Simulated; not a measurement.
# BaSb2O6, PBE: a self-consistent calculation at fixed positions

Program: an electronic-structure code (development build), plane waves with its own PAW datasets. The cell is strained, with displaced atoms. It was generated, and needn't be a real material.

## Input

Lengths are in Å, energies in eV and positions fractional. Keys for the starting density, mixing and convergence are left out.

```yaml
crystal:
  lattice:
    - [2.602802, 4.513741, 0.006426]
    - [-2.605022, 4.515023, 0.000497]
    - [0.006439, 0.004341, 5.659259]
  atoms:
    - { symbol: Ba, position: [0.99483, 0.988432, 0.995306] }
    - { symbol: Sb, position: [0.335875, 0.330792, 0.499723] }
    - { symbol: Sb, position: [0.665313, 0.671183, 0.499617] }
    - { symbol: O, position: [0.396955, 0.60485, 0.318248] }
    - { symbol: O, position: [0.996483, 0.380489, 0.309302] }
    - { symbol: O, position: [0.611829, 0.995429, 0.314491] }
    - { symbol: O, position: [0.98534, 0.622153, 0.677146] }
    - { symbol: O, position: [0.62414, 0.378361, 0.687502] }
    - { symbol: O, position: [0.387262, 0.00689, 0.681105] }
kpoints:
  mp_grid: { grid: [4, 4, 3], shift: [0.0, 0.0, 0.0] }
magnetization:
  spin_polarized: false
scf:
  occupations: { method: fermi_dirac }
  lower_state_search: "off"
hamiltonian:
  pseudopotentials: { kind: paw }
  xc: pbe
basis:
  ecutwfc: 420
```

## Result

- Free energy: -22323.4840 eV per cell, -2480.3871 eV per atom (its zero depends on the PAW datasets)
- Energy extrapolated to zero smearing: -22323.4840 eV per cell
- Valence electrons: 76
- k-points at the start of the run: 26
- Spin: not polarised

Electrons near each atom are the smooth valence density's integral over a sphere (radii in Å: Ba 1.40, Sb 1.40, O 0.95). The spheres may overlap, only waves up to 11 Å⁻¹ are summed, and the values aren't ionic charges.

| Atom | Electrons |
|---|---|
| Ba 1 | 7.37 |
| Sb 2 | 14.47 |
| Sb 3 | 14.70 |
| O 4 | 5.87 |
| O 5 | 5.81 |
| O 6 | 5.89 |
| O 7 | 5.89 |
| O 8 | 5.83 |
| O 9 | 5.89 |

Long-wave Fourier components of the smooth valence density, as the integral over the cell of the density times exp(-iG·r), in electrons:

| h k l | d, Å | Re | Im |
|---|---|---|---|
| 0 0 1 | 5.659 | -31.2 | -0.04 |
| 1 1 0 | 4.514 | -11.2 | 0.21 |
| 0 1 0 | 4.512 | -10.0 | 0.03 |
| 1 0 0 | 4.510 | -11.0 | 1.39 |
| 1 0 1 | 3.532 | 16.1 | 0.22 |
| 1 1 1 | 3.532 | 16.2 | 0.47 |
| 0 1 -1 | 3.530 | 15.7 | -0.46 |
| 1 1 -1 | 3.526 | 16.9 | 0.29 |
| 0 1 1 | 3.526 | 15.7 | 0.59 |
| 1 0 -1 | 3.522 | 16.8 | -0.49 |
| 0 0 2 | 2.830 | 2.13 | -0.19 |
| 1 2 0 | 2.606 | 5.87 | 0.07 |
| 2 1 0 | 2.605 | 7.16 | -0.04 |
| 1 -1 0 | 2.604 | 7.44 | -0.67 |

This state isn't known to be the ground state.
